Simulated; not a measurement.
# Cd2C4N4, PBE with spin-orbit coupling: a self-consistent calculation at fixed positions

Program: an electronic-structure code (development build), plane waves with its own PAW datasets. The cell matches entry 4124709 of the Crystallography Open Database, at 1.031 times its volume per atom.

## Input

Lengths are in Å, energies in eV and positions fractional. Keys for the starting density, mixing and convergence are left out.

```yaml
crystal:
  lattice:
    - [6.365911, 0.0, 0.0]
    - [0.0, 6.365911, 0.0]
    - [0.0, 0.0, 6.365911]
  atoms:
    - { symbol: Cd, position: [0.5, 0.5, 0.5] }
    - { symbol: C, position: [0.1923, 0.1923, 0.1923] }
    - { symbol: C, position: [0.1923, 0.8077, 0.8077] }
    - { symbol: C, position: [0.8077, 0.8077, 0.1923] }
    - { symbol: C, position: [0.8077, 0.1923, 0.8077] }
    - { symbol: Cd, position: [0.0, 0.0, 0.0] }
    - { symbol: "N", position: [0.2988, 0.2988, 0.2988] }
    - { symbol: "N", position: [0.2988, 0.7012, 0.7012] }
    - { symbol: "N", position: [0.7012, 0.7012, 0.2988] }
    - { symbol: "N", position: [0.7012, 0.2988, 0.7012] }
kpoints:
  mp_grid: { grid: [3, 3, 3], shift: [0.0, 0.0, 0.0] }
magnetization:
  noncollinear: true
  spin_orbit: true
scf:
  occupations: { method: fermi_dirac }
hamiltonian:
  pseudopotentials: { kind: paw_fr }
  xc: pbe
basis:
  ecutwfc: 420
```

## Result

- Free energy: -19050.2685 eV per cell, -1905.0268 eV per atom (its zero depends on the PAW datasets)
- Energy extrapolated to zero smearing: -19050.2685 eV per cell
- Valence electrons: 76
- k-points at the start of the run: 4
- Spin: spinor wavefunctions, with every site's spin moment under 0.01 μB

Electrons near each atom are the smooth valence density's integral over a sphere (radii in Å: Cd 1.40, C 1.06, N 1.02). The spheres may overlap, only waves up to 11 Å⁻¹ are summed, and the values aren't ionic charges.

| Atom | Electrons |
|---|---|
| Cd 1 | 18.69 |
| C 2 | 4.53 |
| C 3 | 4.53 |
| C 4 | 4.53 |
| C 5 | 4.53 |
| Cd 6 | 19.16 |
| N 7 | 5.29 |
| N 8 | 5.29 |
| N 9 | 5.29 |
| N 10 | 5.29 |

Long-wave Fourier components of the smooth valence density, as the integral over the cell of the density times exp(-iG·r), in electrons:

| h k l | d, Å | Re | Im |
|---|---|---|---|
| 0 0 1 | 6.366 | -0.47 | 0.00 |
| 0 1 0 | 6.366 | -0.47 | 0.00 |
| 1 0 0 | 6.366 | -0.47 | 0.00 |
| 0 1 1 | 4.501 | 35.8 | 0.00 |
| 0 1 -1 | 4.501 | 35.8 | 0.00 |
| 1 0 1 | 4.501 | 35.8 | 0.00 |
| 1 0 -1 | 4.501 | 35.8 | 0.00 |
| 1 1 0 | 4.501 | 35.8 | 0.00 |
| 1 -1 0 | 4.501 | 35.8 | 0.00 |
| 1 1 1 | 3.675 | 0.19 | 22.3 |
| 1 1 -1 | 3.675 | 0.19 | -22.3 |
| 1 -1 1 | 3.675 | 0.19 | -22.3 |
| 1 -1 -1 | 3.675 | 0.19 | 22.3 |
| 0 0 2 | 3.183 | 9.38 | 0.00 |

This state isn't known to be the ground state.
